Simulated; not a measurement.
# Pd2Re6, LDA with spin-orbit coupling: a self-consistent calculation at fixed positions

Program: an electronic-structure code (development build), plane waves with its own PAW datasets. The cell is a known structure type with other elements put in, at an estimated volume. It was generated, and needn't be a real material.

## Input

Lengths are in Å, energies in eV and positions fractional. Keys for the starting density, mixing and convergence are left out.

```yaml
crystal:
  lattice:
    - [3.07119713, 0.0, 0.0]
    - [1.53559856, -4.94845293, 0.0]
    - [0.0, 0.0, -7.71306229]
  atoms:
    - { symbol: Pd, position: [0.744, 0.512, 0.75], spin: 1, spin_axis: [0.0, 0.0, -1.0] }
    - { symbol: Pd, position: [0.256, 0.488, 0.25], spin: 1, spin_axis: [0.0, 0.0, -1.0] }
    - { symbol: Re, position: [0.4262, 0.1476, 0.75], spin: 2, spin_axis: [0.0, 0.0, -1.0] }
    - { symbol: Re, position: [0.5738, 0.8524, 0.25], spin: 2, spin_axis: [0.0, 0.0, -1.0] }
    - { symbol: Re, position: [0.1345, 0.731, 0.938], spin: 2, spin_axis: [0.0, 0.0, -1.0] }
    - { symbol: Re, position: [0.8655, 0.269, 0.438], spin: 2, spin_axis: [0.0, 0.0, -1.0] }
    - { symbol: Re, position: [0.8655, 0.269, 0.062], spin: 2, spin_axis: [0.0, 0.0, -1.0] }
    - { symbol: Re, position: [0.1345, 0.731, 0.562], spin: 2, spin_axis: [0.0, 0.0, -1.0] }
kpoints:
  mp_grid: { grid: [6, 4, 3], shift: [0.0, 0.0, 0.0] }
magnetization:
  noncollinear: true
  spin_orbit: true
scf:
  occupations: { method: fermi_dirac, width: 0.0415 }
hamiltonian:
  pseudopotentials: { kind: paw_fr }
  xc: lda
basis:
  ecutwfc: 420
```

## Result

- Free energy: -77484.9418 eV per cell, -9685.6177 eV per atom (its zero depends on the PAW datasets)
- Energy extrapolated to zero smearing: -77484.9193 eV per cell
- Valence electrons: 126
- k-points at the start of the run: 28
- Spin: spinor wavefunctions, with every site's spin moment under 0.01 μB

Electrons near each atom are the smooth valence density's integral over a sphere (radii in Å: Pd 1.40, Re 1.40). The spheres may overlap, only waves up to 11 Å⁻¹ are summed, and the values aren't ionic charges.

| Atom | Electrons |
|---|---|
| Pd 1 | 18.73 |
| Pd 2 | 18.73 |
| Re 3 | 13.81 |
| Re 4 | 13.81 |
| Re 5 | 13.90 |
| Re 6 | 13.90 |
| Re 7 | 13.90 |
| Re 8 | 13.90 |

Long-wave Fourier components of the smooth valence density, as its integral over the cell times exp(-iG·r), in electrons:

| h k l | d, Å | Re | Im |
|---|---|---|---|
| 0 1 0 | 4.949 | -21.5 | 0.00 |
| 0 1 1 | 4.165 | -1.16 | 0.00 |
| 0 1 -1 | 4.165 | 1.16 | 0.00 |
| 0 0 2 | 3.857 | -18.5 | 0.00 |
| 0 1 2 | 3.042 | 10.6 | 0.00 |
| 0 1 -2 | 3.042 | 10.6 | 0.00 |
| 1 0 0 | 2.933 | 6.08 | 0.00 |
| 1 1 0 | 2.933 | 6.09 | 0.00 |
| 1 0 1 | 2.742 | -6.36 | 0.00 |
| 1 0 -1 | 2.742 | 6.36 | 0.00 |
| 1 1 1 | 2.742 | 6.36 | 0.00 |
| 1 1 -1 | 2.742 | -6.36 | 0.00 |
| 0 2 0 | 2.474 | -9.46 | 0.00 |
| 0 2 1 | 2.356 | 16.4 | 0.00 |

This state isn't known to be the ground state.
